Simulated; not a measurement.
# COH4, a composed functional: a self-consistent calculation at fixed positions

Program: an electronic-structure code (development build), plane waves with its own PAW datasets. The system is an isolated atom, molecule or cluster in a periodic box.

## Input

Lengths are in Å, energies in eV and positions fractional. Keys for the starting density, mixing and convergence are left out.

```yaml
crystal:
  lattice:
    - [13.309592, 0.0, 0.0]
    - [0.0, 13.161707, 0.0]
    - [0.0, 0.0, 13.670357]
  atoms:
    - { symbol: C, position: [0.498274742, 0.498143704, 0.465220688] }
    - { symbol: O, position: [0.428175658, 0.496851879, 0.552488889] }
    - { symbol: H, position: [0.468664499, 0.435032151, 0.416875955] }
    - { symbol: H, position: [0.571824342, 0.485281444, 0.476032096] }
    - { symbol: H, position: [0.481790694, 0.567013385, 0.422801059] }
    - { symbol: H, position: [0.432319822, 0.432986615, 0.583124045] }
kpoints:
  mp_grid: { grid: [1, 1, 1], shift: [0.0, 0.0, 0.0] }
magnetization:
  spin_polarized: false
scf:
  occupations: { method: gaussian, width: 0.0122 }
  lower_state_search: "off"
hamiltonian:
  pseudopotentials: { kind: paw }
  xc:
    exchange: { pbe: { weight: 1.0, kappa: 0.878, mu: 0.1279 } }
    correlation: pbe
basis:
  ecutwfc: 420
```

## Result

- Free energy: -868.0650 eV per cell, -144.6775 eV per atom (its zero depends on the PAW datasets)
- Energy extrapolated to zero smearing: -868.0650 eV per cell
- Valence electrons: 14
- k-points at the start of the run: 1
- Spin: not polarised

Electrons near each atom are the smooth valence density's integral over a sphere (radii in Å: C 1.06, O 0.95, H 0.66). The spheres may overlap, only waves up to 11 Å⁻¹ are summed, and the values aren't ionic charges.

| Atom | Electrons |
|---|---|
| C 1 | 4.59 |
| O 2 | 5.88 |
| H 3 | 0.83 |
| H 4 | 0.99 |
| H 5 | 0.86 |
| H 6 | 1.13 |

Long-wave Fourier components of the smooth valence density, as its integral over the cell times exp(-iG·r), in electrons:

| h k l | d, Å | Re | Im |
|---|---|---|---|
| 0 0 1 | 13.670 | -12.9 | 0.52 |
| 1 0 0 | 13.310 | -12.9 | -2.98 |
| 0 1 0 | 13.162 | -13.5 | -0.52 |
| 1 0 1 | 9.536 | 12.8 | 2.39 |
| 1 0 -1 | 9.536 | 10.9 | 3.02 |
| 0 1 1 | 9.482 | 12.6 | -0.10 |
| 0 1 -1 | 9.482 | 12.3 | 1.04 |
| 1 1 0 | 9.359 | 12.2 | 3.34 |
| 1 -1 0 | 9.359 | 12.5 | 2.41 |
| 1 1 1 | 7.722 | -12.3 | -2.73 |
| 1 1 -1 | 7.722 | -10.3 | -3.34 |
| 1 -1 1 | 7.722 | -12.4 | -1.79 |
| 1 -1 -1 | 7.722 | -10.7 | -2.61 |
| 0 0 2 | 6.835 | 10.1 | -0.98 |

This state isn't known to be the ground state.
